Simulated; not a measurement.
# Yb2O6H4, LDA: a self-consistent calculation at fixed positions

Program: an electronic-structure code (development build), plane waves with its own PAW datasets. The cell is a known structure type with other elements put in, then strained and with its atoms displaced. It was generated, and needn't be a real material.

## Input

Lengths are in Å, energies in eV and positions fractional. Keys for the starting density, mixing and convergence are left out.

```yaml
crystal:
  lattice:
    - [5.63819, -0.085034, 0.030863]
    - [-0.048569, 3.176887, -0.075465]
    - [-1.554278, -0.111063, 5.810359]
  atoms:
    - { symbol: Yb, position: [0.285214, 0.240107, 0.117039] }
    - { symbol: Yb, position: [0.730098, 0.753705, 0.902531] }
    - { symbol: O, position: [0.224178, 0.75361, 0.420853] }
    - { symbol: O, position: [0.776743, 0.264526, 0.567441] }
    - { symbol: O, position: [0.112608, 0.731645, 0.902546] }
    - { symbol: O, position: [0.89683, 0.258752, 0.083381] }
    - { symbol: H, position: [0.13305, 0.748737, 0.771674] }
    - { symbol: H, position: [0.86964, 0.26776, 0.241365] }
    - { symbol: O, position: [0.548128, 0.750885, 0.162605] }
    - { symbol: O, position: [0.456846, 0.250435, 0.841134] }
    - { symbol: H, position: [0.655033, 0.75161, 0.292221] }
    - { symbol: H, position: [0.355477, 0.25017, 0.691772] }
kpoints:
  mp_grid: { grid: [4, 6, 3], shift: [0.0, 0.5, 0.0] }
magnetization:
  spin_polarized: false
scf:
  occupations: { method: fermi_dirac, width: 0.0335 }
  lower_state_search: "off"
hamiltonian:
  pseudopotentials: { kind: paw }
  xc: lda
basis:
  ecutwfc: 420
```

## Result

- Free energy: -30514.5230 eV per cell, -2542.8769 eV per atom (its zero depends on the PAW datasets)
- Energy extrapolated to zero smearing: -30514.4693 eV per cell
- Valence electrons: 88
- k-points at the start of the run: 36
- Spin: not polarised

Electrons near each atom are the smooth valence density's integral over a sphere (radii in Å: Yb 1.40, O 0.95, H 0.66). The spheres may overlap, only waves up to 11 Å⁻¹ are summed, and the values aren't ionic charges.

| Atom | Electrons |
|---|---|
| Yb 1 | 22.63 |
| Yb 2 | 22.80 |
| O 3 | 5.33 |
| O 4 | 5.30 |
| O 5 | 6.11 |
| O 6 | 6.02 |
| H 7 | 1.49 |
| H 8 | 0.95 |
| O 9 | 6.10 |
| O 10 | 5.98 |
| H 11 | 1.39 |
| H 12 | 1.12 |

Long-wave Fourier components of the smooth valence density, as its integral over the cell times exp(-iG·r), in electrons:

| h k l | d, Å | Re | Im |
|---|---|---|---|
| 0 0 1 | 5.814 | 37.9 | -2.05 |
| 1 0 0 | 5.451 | -7.20 | 0.24 |
| 1 0 -1 | 4.603 | 15.7 | -0.08 |
| 1 0 1 | 3.552 | -23.2 | 2.96 |
| 0 1 0 | 3.173 | 0.30 | 0.11 |
| 0 0 2 | 2.907 | 10.4 | -0.02 |
| 1 0 -2 | 2.888 | 23.0 | 2.72 |
| 0 1 -1 | 2.842 | 13.9 | 1.97 |
| 1 -1 0 | 2.793 | 18.7 | -2.24 |
| 2 0 -1 | 2.751 | -16.3 | 0.66 |
| 0 1 1 | 2.732 | -12.2 | 0.32 |
| 2 0 0 | 2.726 | -28.0 | 2.42 |
| 1 1 0 | 2.694 | -20.1 | 0.44 |
| 1 1 -1 | 2.615 | -18.8 | -0.56 |

This state isn't known to be the ground state.
